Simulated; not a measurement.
# CoP, LDA: a self-consistent calculation at fixed positions

Program: an electronic-structure code (development build), plane waves with its own PAW datasets. The cell is a known structure type with other elements put in, at an estimated volume. It was generated, and needn't be a real material.

## Input

Lengths are in Å, energies in eV and positions fractional. Keys for the starting density, mixing and convergence are left out.

```yaml
crystal:
  lattice:
    - [0.0, 2.4475966, 2.4475966]
    - [2.4475966, 0.0, 2.4475966]
    - [2.4475966, 2.4475966, 0.0]
  atoms:
    - { symbol: Co, position: [0.0, 0.0, 0.0], spin: 4.0 }
    - { symbol: P, position: [0.5, 0.5, 0.5] }
kpoints:
  mp_grid: { grid: [6, 6, 6], shift: [0.0, 0.0, 0.0] }
magnetization:
  spin_polarized: true
scf:
  occupations: { method: fermi_dirac, width: 0.0431 }
  lower_state_search: "off"
hamiltonian:
  pseudopotentials: { kind: paw }
  xc: lda
basis:
  ecutwfc: 420
```

## Result

- Free energy: -5788.3978 eV per cell, -2894.1989 eV per atom (its zero depends on the PAW datasets)
- Energy extrapolated to zero smearing: -5788.3902 eV per cell
- Valence electrons: 22
- k-points at the start of the run: 16
- Spin: collinear, with every site's spin moment under 0.01 μB

Electrons near each atom are the smooth valence density's integral over a sphere (radii in Å: Co 1.39, P 1.39). The spheres may overlap, only waves up to 11 Å⁻¹ are summed, and the values aren't ionic charges.

| Atom | Electrons |
|---|---|
| Co 1 | 16.65 |
| P 2 | 4.55 |

Long-wave Fourier components of the smooth valence density, as its integral over the cell times exp(-iG·r), in electrons:

| h k l | d, Å | Re | Im |
|---|---|---|---|
| 0 0 1 | 2.826 | 10.7 | 0.00 |
| 0 1 0 | 2.826 | 10.7 | 0.00 |
| 1 0 0 | 2.826 | 10.7 | 0.00 |
| 1 1 1 | 2.826 | 10.7 | 0.00 |
| 0 1 1 | 2.448 | 12.1 | 0.00 |
| 1 0 1 | 2.448 | 12.1 | 0.00 |
| 1 1 0 | 2.448 | 12.1 | 0.00 |
| 0 1 -1 | 1.731 | 8.35 | 0.00 |
| 1 0 -1 | 1.731 | 8.35 | 0.00 |
| 1 1 2 | 1.731 | 8.35 | 0.00 |
| 1 2 1 | 1.731 | 8.35 | 0.00 |
| 1 -1 0 | 1.731 | 8.35 | 0.00 |
| 2 1 1 | 1.731 | 8.35 | 0.00 |
| 0 1 2 | 1.476 | 7.12 | 0.00 |

This state isn't known to be the ground state.
